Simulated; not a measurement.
# Co2Tl2, a composed functional: a self-consistent calculation at fixed positions

Program: an electronic-structure code (development build), plane waves with its own PAW datasets. The cell is disordered. It was generated, and needn't be a real material.

## Input

Lengths are in Å, energies in eV and positions fractional. Keys for the starting density, mixing and convergence are left out.

```yaml
crystal:
  lattice:
    - [3.544311, 0.186353, -1.276533]
    - [-0.192359, 5.091066, 0.119779]
    - [-0.169235, 0.738722, 4.16154]
  atoms:
    - { symbol: Co, position: [0.346771, 0.235489, 0.88379] }
    - { symbol: Co, position: [0.801462, 0.7287, 0.887876] }
    - { symbol: Tl, position: [0.062605, 0.009855, 0.357432] }
    - { symbol: Tl, position: [0.657588, 0.441507, 0.422998] }
kpoints:
  mp_grid: { grid: [5, 4, 5], shift: [0.0, 0.5, 0.5] }
magnetization:
  spin_polarized: false
scf:
  occupations: { method: fermi_dirac, width: 0.1046 }
  lower_state_search: "off"
hamiltonian:
  pseudopotentials: { kind: paw }
  xc: { exchange: { pbe: 0.33, slater: 0.67 }, correlation: pbesol }
basis:
  ecutwfc: 420
```

## Result

- Free energy: -32528.4401 eV per cell, -8132.1100 eV per atom (its zero depends on the PAW datasets)
- Energy extrapolated to zero smearing: -32528.3308 eV per cell
- Valence electrons: 60
- k-points at the start of the run: 50
- Spin: not polarised

Electrons near each atom are the smooth valence density's integral over a sphere (radii in Å: Co 1.39, Tl 1.40). The spheres may overlap, only waves up to 11 Å⁻¹ are summed, and the values aren't ionic charges.

| Atom | Electrons |
|---|---|
| Co 1 | 16.54 |
| Co 2 | 16.34 |
| Tl 3 | 11.49 |
| Tl 4 | 11.54 |

Long-wave Fourier components of the smooth valence density, as its integral over the cell times exp(-iG·r), in electrons:

| h k l | d, Å | Re | Im |
|---|---|---|---|
| 0 1 0 | 4.976 | 0.01 | -4.30 |
| 0 0 1 | 3.850 | 8.14 | 7.71 |
| 1 0 0 | 3.503 | -0.46 | 5.32 |
| 0 1 1 | 3.424 | -0.22 | -0.09 |
| 1 0 -1 | 3.262 | -2.93 | 3.50 |
| 1 1 0 | 2.987 | -11.5 | 1.55 |
| 1 -1 -1 | 2.867 | 6.17 | -11.0 |
| 0 1 -1 | 2.769 | 1.93 | 4.88 |
| 1 -1 0 | 2.756 | 27.2 | -21.1 |
| 1 1 -1 | 2.607 | -14.8 | 30.9 |
| 0 2 0 | 2.488 | -12.5 | -2.06 |
| 0 2 1 | 2.332 | -17.9 | -25.4 |
| 1 0 1 | 2.215 | -2.60 | -5.01 |
| 1 1 1 | 2.172 | -27.1 | -8.45 |

This state isn't known to be the ground state.
